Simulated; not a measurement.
# Tm3SiMn3Ga2, PBE: a self-consistent calculation at fixed positions

Program: an electronic-structure code (development build), plane waves with its own PAW datasets. The cell matches entry 1532930 of the Crystallography Open Database, at 0.995 times its volume per atom.

## Input

Lengths are in Å, energies in eV and positions fractional. Keys for the starting density, mixing and convergence are left out.

```yaml
crystal:
  lattice:
    - [3.431667, 5.943818, 0.0]
    - [-3.431667, 5.943818, 0.0]
    - [0.0, 0.0, 4.181892]
  atoms:
    - { symbol: Tm, position: [0.568, 0.432, 0.5] }
    - { symbol: Tm, position: [0.432, 0.0, 0.5] }
    - { symbol: Tm, position: [0.0, 0.568, 0.5] }
    - { symbol: Si, position: [0.0, 0.0, 0.5] }
    - { symbol: Mn, position: [0.242, 0.758, 0.0] }
    - { symbol: Mn, position: [0.758, 0.0, 0.0] }
    - { symbol: Mn, position: [0.0, 0.242, 0.0] }
    - { symbol: Ga, position: [0.3333, 0.3334, 0.0] }
    - { symbol: Ga, position: [0.6667, 0.6666, 0.0] }
kpoints:
  mp_grid: { grid: [3, 3, 4], shift: [0.0, 0.0, 0.5] }
magnetization:
  spin_polarized: false
scf:
  occupations: { method: fermi_dirac }
  lower_state_search: "off"
hamiltonian:
  pseudopotentials: { kind: paw }
  xc: pbe
basis:
  ecutwfc: 420
```

## Result

- Free energy: -58632.1269 eV per cell, -6514.6808 eV per atom (its zero depends on the PAW datasets)
- Energy extrapolated to zero smearing: -58631.4255 eV per cell
- Valence electrons: 144
- k-points at the start of the run: 8
- Spin: not polarised

Electrons near each atom are the smooth valence density's integral over a sphere (radii in Å: Tm 1.40, Si 1.40, Mn 1.40, Ga 1.40). The spheres may overlap, only waves up to 11 Å⁻¹ are summed, and the values aren't ionic charges.

| Atom | Electrons |
|---|---|
| Tm 1 | 20.90 |
| Tm 2 | 20.90 |
| Tm 3 | 20.90 |
| Si 4 | 3.25 |
| Mn 5 | 14.33 |
| Mn 6 | 14.33 |
| Mn 7 | 14.33 |
| Ga 8 | 12.24 |
| Ga 9 | 12.24 |

Long-wave Fourier components of the smooth valence density, as its integral over the cell times exp(-iG·r), in electrons:

| h k l | d, Å | Re | Im |
|---|---|---|---|
| 0 1 0 | 5.944 | -10.7 | 0.00 |
| 1 1 0 | 5.944 | -10.6 | 0.00 |
| 1 0 0 | 5.944 | -10.6 | 0.00 |
| 0 0 1 | 4.182 | 0.66 | 0.00 |
| 1 2 0 | 3.432 | -8.77 | -5.50 |
| 1 -1 0 | 3.432 | -8.77 | -5.50 |
| 2 1 0 | 3.432 | -8.77 | 5.50 |
| 0 1 1 | 3.420 | 14.9 | 0.00 |
| 0 1 -1 | 3.420 | 14.9 | 0.00 |
| 1 1 1 | 3.420 | 14.9 | 0.00 |
| 1 1 -1 | 3.420 | 14.9 | 0.00 |
| 1 0 1 | 3.420 | 14.9 | 0.00 |
| 1 0 -1 | 3.420 | 14.9 | 0.00 |
| 0 2 0 | 2.972 | 18.0 | 0.00 |

This state isn't known to be the ground state.
